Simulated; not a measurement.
# Te10Hf2, PBE: a self-consistent calculation at fixed positions

Program: an electronic-structure code (development build), plane waves with its own PAW datasets. The cell is strained, with displaced atoms. It was generated, and needn't be a real material.

## Input

Lengths are in Å, energies in eV and positions fractional. Keys for the starting density, mixing and convergence are left out.

```yaml
crystal:
  lattice:
    - [3.964525, -0.026266, -0.005357]
    - [2.030151, -7.46969, -0.005275]
    - [0.018506, -0.004921, -14.016]
  atoms:
    - { symbol: Te, position: [0.668338, 0.669406, 0.754771] }
    - { symbol: Te, position: [0.326658, 0.326934, 0.252038] }
    - { symbol: Te, position: [0.223657, 0.581658, 0.562115] }
    - { symbol: Te, position: [0.777941, 0.418364, 0.06303] }
    - { symbol: Te, position: [0.778728, 0.416106, 0.438108] }
    - { symbol: Te, position: [0.215094, 0.568375, 0.931838] }
    - { symbol: Hf, position: [0.333952, 0.370083, 0.746584] }
    - { symbol: Hf, position: [0.705036, 0.611538, 0.25252] }
    - { symbol: Te, position: [0.932814, 0.12957, 0.850057] }
    - { symbol: Te, position: [0.084543, 0.865164, 0.346646] }
    - { symbol: Te, position: [0.07626, 0.848052, 0.150209] }
    - { symbol: Te, position: [0.923298, 0.132949, 0.651471] }
kpoints:
  mp_grid: { grid: [5, 3, 2], shift: [0.0, 0.5, 0.0] }
magnetization:
  spin_polarized: false
scf:
  occupations: { method: fermi_dirac }
  lower_state_search: "off"
hamiltonian:
  pseudopotentials: { kind: paw }
  xc: pbe
basis:
  ecutwfc: 420
```

## Result

- Free energy: -101247.4076 eV per cell, -8437.2840 eV per atom (its zero depends on the PAW datasets)
- Energy extrapolated to zero smearing: -101247.3771 eV per cell
- Valence electrons: 212
- k-points at the start of the run: 16
- Spin: not polarised

Electrons near each atom are the smooth valence density's integral over a sphere (radii in Å: Te 1.40, Hf 1.40). The spheres may overlap, only waves up to 11 Å⁻¹ are summed, and the values aren't ionic charges.

| Atom | Electrons |
|---|---|
| Te 1 | 14.08 |
| Te 2 | 14.11 |
| Te 3 | 14.03 |
| Te 4 | 14.03 |
| Te 5 | 14.03 |
| Te 6 | 14.03 |
| Hf 7 | 23.85 |
| Hf 8 | 23.87 |
| Te 9 | 14.07 |
| Te 10 | 14.08 |
| Te 11 | 14.09 |
| Te 12 | 14.10 |

Long-wave Fourier components of the smooth valence density, as its integral over the cell times exp(-iG·r), in electrons:

| h k l | d, Å | Re | Im |
|---|---|---|---|
| 0 0 1 | 14.016 | -0.58 | 0.34 |
| 0 1 0 | 7.456 | -61.6 | -2.01 |
| 0 0 2 | 7.008 | -54.9 | 1.44 |
| 0 1 1 | 6.584 | 31.6 | 2.74 |
| 0 1 -1 | 6.581 | -32.0 | -1.69 |
| 0 1 2 | 5.108 | 1.58 | 0.29 |
| 0 1 -2 | 5.105 | 2.12 | 0.32 |
| 0 0 3 | 4.672 | 0.49 | 0.96 |
| 0 1 3 | 3.960 | -16.9 | -4.63 |
| 0 1 -3 | 3.958 | 18.4 | -1.60 |
| 1 1 0 | 3.844 | 29.2 | 1.40 |
| 1 0 0 | 3.819 | 21.7 | 0.76 |
| 0 2 0 | 3.728 | 7.18 | 0.55 |
| 1 1 1 | 3.709 | -22.6 | 3.01 |

This state isn't known to be the ground state.
